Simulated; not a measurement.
# Pd2B2Pr, a composed functional: a self-consistent calculation at fixed positions

Program: an electronic-structure code (development build), plane waves with its own PAW datasets. The cell is a known structure type with other elements put in, then strained and with its atoms displaced. It was generated, and needn't be a real material.

## Input

Lengths are in Å, energies in eV and positions fractional. Keys for the starting density, mixing and convergence are left out.

```yaml
crystal:
  lattice:
    - [0.02155, 3.858824, 0.041685]
    - [3.847979, 0.02155, 0.001585]
    - [1.932909, 1.891395, -4.394462]
  atoms:
    - { symbol: Pd, position: [0.741401, 0.245092, 0.49926] }
    - { symbol: Pd, position: [0.246936, 0.753477, 0.498762] }
    - { symbol: B, position: [0.382251, 0.364627, 0.257619] }
    - { symbol: B, position: [0.618437, 0.627053, 0.754982] }
    - { symbol: Pr, position: [0.988187, 0.011436, 0.002615] }
kpoints:
  mp_grid: { grid: [5, 5, 4], shift: [0.0, 0.5, 0.0] }
magnetization:
  spin_polarized: false
scf:
  occupations: { method: fermi_dirac, width: 0.0229 }
  lower_state_search: "off"
hamiltonian:
  pseudopotentials: { kind: paw }
  xc:
    exchange: { pbe: { weight: 1.0, kappa: 1.043, mu: 0.2132 } }
    correlation: pbe
basis:
  ecutwfc: 420
```

## Result

- Free energy: -21187.5229 eV per cell, -4237.5046 eV per atom (its zero depends on the PAW datasets)
- Energy extrapolated to zero smearing: -21187.5113 eV per cell
- Valence electrons: 55
- k-points at the start of the run: 51
- Spin: not polarised

Electrons near each atom are the smooth valence density's integral over a sphere (radii in Å: Pd 1.40, B 1.15, Pr 1.40). The spheres may overlap, only waves up to 11 Å⁻¹ are summed, and the values aren't ionic charges.

| Atom | Electrons |
|---|---|
| Pd 1 | 17.84 |
| Pd 2 | 17.83 |
| B 3 | 2.85 |
| B 4 | 2.78 |
| Pr 5 | 10.60 |

Long-wave Fourier components of the smooth valence density, as its integral over the cell times exp(-iG·r), in electrons:

| h k l | d, Å | Re | Im |
|---|---|---|---|
| 0 0 1 | 4.415 | -20.5 | -0.32 |
| 1 0 0 | 3.564 | 3.95 | 0.52 |
| 0 1 0 | 3.528 | 5.25 | -0.56 |
| 0 1 1 | 3.527 | 3.72 | -0.60 |
| 1 0 1 | 3.507 | 4.98 | 0.52 |
| 1 1 1 | 2.740 | -14.4 | -1.13 |
| 1 -1 0 | 2.709 | -14.4 | -0.08 |
| 1 0 -1 | 2.365 | 5.07 | 0.38 |
| 1 1 0 | 2.345 | 21.7 | 0.77 |
| 0 1 -1 | 2.339 | 4.19 | -0.12 |
| 0 1 2 | 2.337 | 5.01 | -0.42 |
| 1 -1 -1 | 2.325 | 21.6 | 1.04 |
| 1 0 2 | 2.316 | 4.34 | 0.04 |
| 1 1 2 | 2.312 | 21.2 | 0.86 |

This state isn't known to be the ground state.
